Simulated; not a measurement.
# Cr4O8H4, PBE +U: a self-consistent calculation at fixed positions

Program: an electronic-structure code (development build), plane waves with its own PAW datasets. The cell matches entry 9012129 of the Crystallography Open Database, at 0.969 times its volume per atom.

## Input

Lengths are in Å, energies in eV and positions fractional. Keys for the starting density, mixing and convergence are left out.

```yaml
crystal:
  lattice:
    - [4.8109651, 0.0, 2.96356242]
    - [0.0, 4.25288524, 0.0]
    - [4.8109651, 0.0, -2.96356242]
  atoms:
    - { symbol: Cr, position: [0.0, 0.2617, 0.0], spin: 3.0 }
    - { symbol: Cr, position: [0.5, 0.2617, 0.5], spin: -3.0 }
    - { symbol: Cr, position: [0.0, 0.7383, 0.5], spin: 3.0 }
    - { symbol: Cr, position: [0.5, 0.7383, 0.0], spin: -3.0 }
    - { symbol: O, position: [0.1894, 0.4814, 0.1894], spin: 0.0 }
    - { symbol: O, position: [0.6894, 0.4814, 0.6894], spin: 0.0 }
    - { symbol: O, position: [0.1894, 0.5186, 0.6894], spin: 0.0 }
    - { symbol: O, position: [0.6894, 0.5186, 0.1894], spin: 0.0 }
    - { symbol: O, position: [0.3354, 0.0142, 0.3354], spin: 0.0 }
    - { symbol: O, position: [0.8354, 0.0142, 0.8354], spin: 0.0 }
    - { symbol: O, position: [0.3354, 0.9858, 0.8354], spin: 0.0 }
    - { symbol: O, position: [0.8354, 0.9858, 0.3354], spin: 0.0 }
    - { symbol: H, position: [0.26375, 0.211, 0.26375], spin: 0.0 }
    - { symbol: H, position: [0.76375, 0.211, 0.76375], spin: 0.0 }
    - { symbol: H, position: [0.26375, 0.789, 0.76375], spin: 0.0 }
    - { symbol: H, position: [0.76375, 0.789, 0.26375], spin: 0.0 }
kpoints:
  mp_grid: { grid: [4, 4, 4], shift: [0.0, 0.5, 0.0] }
magnetization:
  spin_polarized: true
scf:
  occupations: { method: fermi_dirac }
hamiltonian:
  pseudopotentials: { kind: paw }
  xc: pbe
  hubbard:
    projectors: all-electron-ortho-atomic
    sites: [{ species: Cr, l: d, u: 1.96, j: 0.73 }]
basis:
  ecutwfc: 420
```

## Result

- Free energy: -18117.3522 eV per cell, -1132.3345 eV per atom (its zero depends on the PAW datasets)
- Energy extrapolated to zero smearing: -18117.3522 eV per cell
- Valence electrons: 108
- k-points at the start of the run: 20
- Spin: collinear
- Total spin moment of the cell: about 0.0 μB

Electrons near each atom are the smooth valence density's integral over a sphere (radii in Å: Cr 1.40, O 0.95, H 0.66). The spheres may overlap, only waves up to 11 Å⁻¹ are summed, and the values aren't ionic charges. The spin moments are the program's own, from other spheres that don't overlap.

| Atom | Electrons | Spin moment, μB |
|---|---|---|
| Cr 1 | 14.15 | 2.25 |
| Cr 2 | 14.15 | -2.25 |
| Cr 3 | 14.15 | 2.25 |
| Cr 4 | 14.15 | -2.25 |
| O 5 | 5.81 | 0.00 |
| O 6 | 5.81 | 0.00 |
| O 7 | 5.81 | 0.00 |
| O 8 | 5.81 | 0.00 |
| O 9 | 5.90 | -0.01 |
| O 10 | 5.90 | 0.01 |
| O 11 | 5.90 | -0.01 |
| O 12 | 5.90 | 0.01 |
| H 13 | 0.91 | 0.00 |
| H 14 | 0.91 | 0.00 |
| H 15 | 0.91 | 0.00 |
| H 16 | 0.91 | 0.00 |

Long-wave Fourier components of the smooth valence density, as the integral over the cell of the density times exp(-iG·r), in electrons:

| h k l | d, Å | Re | Im |
|---|---|---|---|
| 0 1 0 | 4.253 | -2.62 | 0.00 |
| 1 1 1 | 3.186 | 0.37 | -33.9 |
| 1 -1 1 | 3.186 | -0.37 | 33.9 |
| 0 0 2 | 2.523 | 12.2 | 3.26 |
| 2 0 0 | 2.523 | 12.2 | 3.26 |
| 1 1 -1 | 2.432 | 0.00 | -36.6 |
| 1 -1 -1 | 2.432 | 0.00 | 36.6 |
| 2 0 2 | 2.405 | 25.7 | 1.81 |
| 0 1 2 | 2.170 | 0.83 | 21.2 |
| 0 1 -2 | 2.170 | 0.83 | -21.2 |
| 2 1 0 | 2.170 | 0.83 | 21.2 |
| 2 -1 0 | 2.170 | 0.83 | 21.2 |
| 0 2 0 | 2.126 | -3.35 | 0.00 |
| 2 1 2 | 2.094 | -9.43 | -23.8 |

This state isn't known to be the ground state.
